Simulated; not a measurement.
# ThIn3, PBE: a self-consistent calculation at fixed positions

Program: an electronic-structure code (development build), plane waves with its own PAW datasets. The cell is strained, with displaced atoms. It was generated, and needn't be a real material.

## Input

Lengths are in Å, energies in eV and positions fractional. Keys for the starting density, mixing and convergence are left out.

```yaml
crystal:
  lattice:
    - [5.004, 0.058365, 0.011221]
    - [0.058365, 5.008759, 0.01577]
    - [0.011221, 0.01577, 4.999807]
  atoms:
    - { symbol: Th, position: [0.962548, 0.966188, 0.980879] }
    - { symbol: In, position: [0.056418, 0.497529, 0.467553] }
    - { symbol: In, position: [0.492495, 0.02243, 0.507435] }
    - { symbol: In, position: [0.493052, 0.443826, 0.010415] }
kpoints:
  mp_grid: { grid: [4, 4, 4], shift: [0.0, 0.5, 0.0] }
magnetization:
  spin_polarized: false
scf:
  occupations: { method: fermi_dirac }
  lower_state_search: "off"
hamiltonian:
  pseudopotentials: { kind: paw }
  xc: pbe
basis:
  ecutwfc: 420
```

## Result

- Free energy: -30028.0068 eV per cell, -7507.0017 eV per atom (its zero depends on the PAW datasets)
- Energy extrapolated to zero smearing: -30027.9621 eV per cell
- Valence electrons: 51
- k-points at the start of the run: 32
- Spin: not polarised

Electrons near each atom are the smooth valence density's integral over a sphere (radii in Å: Th 1.40, In 1.40). The spheres may overlap, only waves up to 11 Å⁻¹ are summed, and the values aren't ionic charges.

| Atom | Electrons |
|---|---|
| Th 1 | 8.42 |
| In 2 | 11.38 |
| In 3 | 11.39 |
| In 4 | 11.39 |

Long-wave Fourier components of the smooth valence density, as its integral over the cell times exp(-iG·r), in electrons:

| h k l | d, Å | Re | Im |
|---|---|---|---|
| 0 1 0 | 5.008 | -2.43 | -3.60 |
| 1 0 0 | 5.003 | -3.65 | -2.74 |
| 0 0 1 | 5.000 | -2.67 | -1.38 |
| 1 1 0 | 3.581 | -4.26 | 9.25 |
| 0 1 1 | 3.549 | -3.62 | 2.66 |
| 1 0 1 | 3.544 | -3.89 | 3.21 |
| 1 0 -1 | 3.529 | -2.39 | 4.99 |
| 0 1 -1 | 3.527 | -3.07 | -3.86 |
| 1 -1 0 | 3.499 | -3.38 | -0.98 |
| 1 1 1 | 2.922 | 24.5 | 2.26 |
| 1 1 -1 | 2.901 | 23.3 | 0.26 |
| 1 -1 -1 | 2.868 | 23.4 | -4.31 |
| 1 -1 1 | 2.865 | 24.2 | -2.34 |
| 0 2 0 | 2.504 | 19.3 | 3.46 |

This state isn't known to be the ground state.
